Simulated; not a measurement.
# Cu2O3RhH4, PBE +U: a self-consistent calculation at fixed positions

Program: an electronic-structure code (development build), plane waves with its own PAW datasets. The cell is a crystal's, with a point defect. It was generated, and needn't be a real material.

## Input

Lengths are in Å, energies in eV and positions fractional. Keys for the starting density, mixing and convergence are left out.

```yaml
crystal:
  lattice:
    - [2.893985, -0.046567, -0.08424]
    - [1.530682, -5.415479, -0.01514]
    - [0.150249, 0.026775, -5.52744]
  atoms:
    - { symbol: Cu, position: [0.185273, 0.638278, 0.750344], spin: 1.0 }
    - { symbol: Cu, position: [0.813787, 0.366885, 0.253774], spin: -1.0 }
    - { symbol: O, position: [0.56152, 0.886355, 0.744601], spin: 0.0 }
    - { symbol: O, position: [0.44546, 0.12143, 0.247376], spin: 0.0 }
    - { symbol: Rh, position: [0.802589, 0.400888, 0.79939], spin: 1.0 }
    - { symbol: O, position: [0.199748, 0.597059, 0.300288], spin: 0.0 }
    - { symbol: H, position: [0.511416, 0.983638, 0.586153], spin: 0.0 }
    - { symbol: H, position: [0.497543, 0.009684, 0.088479], spin: 0.0 }
    - { symbol: H, position: [0.899672, 0.196239, 0.808032], spin: 0.0 }
    - { symbol: H, position: [0.100693, 0.799873, 0.307044], spin: 0.0 }
kpoints:
  mp_grid: { grid: [6, 4, 3], shift: [0.5, 0.5, 0.0] }
magnetization:
  spin_polarized: true
scf:
  occupations: { method: fermi_dirac }
hamiltonian:
  pseudopotentials: { kind: paw }
  xc: pbe
  hubbard:
    projectors: all-electron-ortho-atomic
    sites:
      - { species: Cu, l: d, u_eff: 1.66 }
      - { species: Rh, l: d, u_eff: 0.9 }
    double_counting: amf
basis:
  ecutwfc: 420
```

## Result

- Free energy: -21407.2016 eV per cell, -2140.7202 eV per atom (its zero depends on the PAW datasets)
- Energy extrapolated to zero smearing: -21407.1470 eV per cell
- Valence electrons: 77
- k-points at the start of the run: 36
- Spin: collinear
- Total spin moment of the cell: about -0.9 μB

Electrons near each atom are the smooth valence density's integral over a sphere (radii in Å: Cu 1.40, O 0.95, Rh 1.40, H 0.66). The spheres may overlap, only waves up to 11 Å⁻¹ are summed, and the values aren't ionic charges. The spin moments are the program's own, from other spheres that don't overlap.

| Atom | Electrons | Spin moment, μB |
|---|---|---|
| Cu 1 | 20.48 | -0.01 |
| Cu 2 | 19.17 | -0.56 |
| O 3 | 5.78 | 0.00 |
| O 4 | 5.76 | -0.07 |
| Rh 5 | 17.76 | -0.01 |
| O 6 | 5.75 | -0.07 |
| H 7 | 0.91 | 0.00 |
| H 8 | 0.84 | 0.00 |
| H 9 | 1.52 | 0.00 |
| H 10 | 0.77 | 0.00 |

Long-wave Fourier components of the smooth valence density, as its integral over the cell times exp(-iG·r), in electrons:

| h k l | d, Å | Re | Im |
|---|---|---|---|
| 0 0 1 | 5.521 | 2.33 | 8.82 |
| 0 1 0 | 5.390 | -28.9 | -5.24 |
| 0 1 -1 | 3.878 | 17.9 | 1.80 |
| 0 1 1 | 3.835 | -21.3 | -8.98 |
| 1 1 0 | 2.814 | 8.41 | -5.50 |
| 1 0 0 | 2.769 | 7.61 | 5.78 |
| 0 0 2 | 2.760 | -48.0 | 8.39 |
| 0 2 0 | 2.695 | 1.88 | 5.27 |
| 1 1 1 | 2.561 | -8.10 | -1.85 |
| 1 0 1 | 2.534 | 9.88 | 5.59 |
| 0 1 -2 | 2.468 | 17.8 | 9.65 |
| 1 1 -1 | 2.456 | 9.16 | -5.28 |
| 0 1 2 | 2.446 | 22.1 | -4.84 |
| 0 2 -1 | 2.433 | -6.83 | 1.80 |

This state isn't known to be the ground state.
